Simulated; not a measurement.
# Pt8, a composed functional: a self-consistent calculation at fixed positions

Program: an electronic-structure code (development build), plane waves with its own PAW datasets. The cell is a known structure type with other elements put in, then strained and with its atoms displaced. It was generated, and needn't be a real material.

## Input

Lengths are in Å, energies in eV and positions fractional. Keys for the starting density, mixing and convergence are left out.

```yaml
crystal:
  lattice:
    - [0.068736, 3.820308, 3.823167]
    - [3.88046, 0.022837, 3.869066]
    - [3.926393, 3.91214, -0.023096]
  atoms:
    - { symbol: Pt, position: [0.473834, 0.496209, 0.527649] }
    - { symbol: Pt, position: [0.505585, 0.059933, 0.94989] }
    - { symbol: Pt, position: [0.4776, 0.978713, 0.508265] }
    - { symbol: Pt, position: [0.004712, 0.555468, 0.470873] }
    - { symbol: Pt, position: [0.008721, 0.466275, 0.020588] }
    - { symbol: Pt, position: [0.501492, 0.517455, 0.993738] }
    - { symbol: Pt, position: [0.96675, 0.990187, 0.52319] }
    - { symbol: Pt, position: [0.017487, 0.012378, 0.980569] }
kpoints:
  mp_grid: { grid: [4, 4, 4], shift: [0.5, 0.5, 0.0] }
magnetization:
  spin_polarized: false
scf:
  occupations: { method: fermi_dirac }
  lower_state_search: "off"
hamiltonian:
  pseudopotentials: { kind: paw }
  xc: { exchange: pbe, correlation: lyp }
basis:
  ecutwfc: 420
```

## Result

- Free energy: -100064.9205 eV per cell, -12508.1151 eV per atom (its zero depends on the PAW datasets)
- Energy extrapolated to zero smearing: -100064.7275 eV per cell
- Valence electrons: 144
- k-points at the start of the run: 32
- Spin: not polarised

Electrons near each atom are the smooth valence density's integral over a sphere (radii in Å: Pt 1.40). The spheres may overlap, only waves up to 11 Å⁻¹ are summed, and the values aren't ionic charges.

| Atom | Electrons |
|---|---|
| Pt 1 | 17.43 |
| Pt 2 | 17.51 |
| Pt 3 | 17.31 |
| Pt 4 | 17.37 |
| Pt 5 | 17.33 |
| Pt 6 | 17.28 |
| Pt 7 | 17.41 |
| Pt 8 | 17.31 |

Long-wave Fourier components of the smooth valence density, as its integral over the cell times exp(-iG·r), in electrons:

| h k l | d, Å | Re | Im |
|---|---|---|---|
| 0 0 1 | 4.519 | -0.31 | 7.51 |
| 1 1 1 | 4.483 | -0.48 | -2.66 |
| 0 1 0 | 4.448 | 0.06 | -0.47 |
| 1 0 0 | 4.378 | -0.07 | -3.44 |
| 0 1 1 | 3.868 | -0.22 | -4.48 |
| 1 1 0 | 3.857 | 1.64 | 6.42 |
| 1 0 1 | 3.853 | 0.44 | -8.02 |
| 1 1 2 | 2.771 | 0.28 | -4.38 |
| 0 1 -1 | 2.751 | -2.99 | -17.2 |
| 1 2 1 | 2.740 | 1.86 | 14.5 |
| 1 0 -1 | 2.723 | 0.42 | 6.15 |
| 2 1 1 | 2.702 | 0.57 | -8.99 |
| 1 -1 0 | 2.690 | 1.16 | -0.36 |
| 1 0 2 | 2.354 | 0.60 | -3.40 |

This state isn't known to be the ground state.
